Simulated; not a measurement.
# Ca4Si4Mg4, LDA: a self-consistent calculation at fixed positions

Program: an electronic-structure code (development build), plane waves with its own PAW datasets. The cell is strained, with displaced atoms. It was generated, and needn't be a real material.

## Input

Lengths are in Å, energies in eV and positions fractional. Keys for the starting density, mixing and convergence are left out.

```yaml
crystal:
  lattice:
    - [7.68434, 0.04273, 0.17301]
    - [0.025324, 4.474894, 0.153465]
    - [0.192797, 0.288556, 8.46518]
  atoms:
    - { symbol: Ca, position: [0.040598, 0.214278, 0.677187] }
    - { symbol: Ca, position: [0.524893, 0.664363, 0.189857] }
    - { symbol: Ca, position: [0.524879, 0.25125, 0.835891] }
    - { symbol: Ca, position: [0.987854, 0.767079, 0.304286] }
    - { symbol: Si, position: [0.292819, 0.215786, 0.391895] }
    - { symbol: Si, position: [0.262243, 0.742539, 0.892144] }
    - { symbol: Si, position: [0.814725, 0.234088, 0.067429] }
    - { symbol: Si, position: [0.756561, 0.767614, 0.614103] }
    - { symbol: Mg, position: [0.180489, 0.254961, 0.042696] }
    - { symbol: Mg, position: [0.36221, 0.739805, 0.568289] }
    - { symbol: Mg, position: [0.626973, 0.271441, 0.46634] }
    - { symbol: Mg, position: [0.816958, 0.819373, 0.88795] }
kpoints:
  mp_grid: { grid: [3, 4, 2], shift: [0.0, 0.5, 0.0] }
magnetization:
  spin_polarized: false
scf:
  occupations: { method: gaussian, width: 0.2197 }
  lower_state_search: "off"
hamiltonian:
  pseudopotentials: { kind: paw }
  xc: lda
basis:
  ecutwfc: 420
```

## Result

- Free energy: -17134.9863 eV per cell, -1427.9155 eV per atom (its zero depends on the PAW datasets)
- Energy extrapolated to zero smearing: -17134.9648 eV per cell
- Valence electrons: 96
- k-points at the start of the run: 12
- Spin: not polarised

Electrons near each atom are the smooth valence density's integral over a sphere (radii in Å: Ca 1.40, Si 1.40, Mg 1.40). The spheres may overlap, only waves up to 11 Å⁻¹ are summed, and the values aren't ionic charges.

| Atom | Electrons |
|---|---|
| Ca 1 | 8.45 |
| Ca 2 | 8.43 |
| Ca 3 | 8.52 |
| Ca 4 | 8.38 |
| Si 5 | 3.18 |
| Si 6 | 3.20 |
| Si 7 | 3.17 |
| Si 8 | 3.23 |
| Mg 9 | 9.01 |
| Mg 10 | 8.98 |
| Mg 11 | 8.99 |
| Mg 12 | 9.16 |

Long-wave Fourier components of the smooth valence density, as the integral over the cell of the density times exp(-iG·r), in electrons:

| h k l | d, Å | Re | Im |
|---|---|---|---|
| 0 0 1 | 8.444 | 0.06 | 5.38 |
| 1 0 0 | 7.678 | -4.58 | 0.70 |
| 1 0 1 | 5.812 | 4.17 | 0.61 |
| 1 0 -1 | 5.558 | 7.09 | 0.18 |
| 0 1 0 | 4.467 | 1.15 | -1.60 |
| 0 0 2 | 4.222 | 5.48 | 1.80 |
| 0 1 1 | 4.064 | 8.42 | 3.29 |
| 1 1 0 | 3.876 | 3.84 | 3.02 |
| 1 -1 0 | 3.846 | 12.0 | 1.29 |
| 0 1 -1 | 3.842 | -5.97 | -8.33 |
| 2 0 0 | 3.839 | 6.56 | -3.69 |
| 1 0 2 | 3.772 | -18.0 | -4.23 |
| 1 1 1 | 3.637 | -16.3 | 0.70 |
| 1 0 -2 | 3.632 | 6.87 | -3.28 |

This state isn't known to be the ground state.
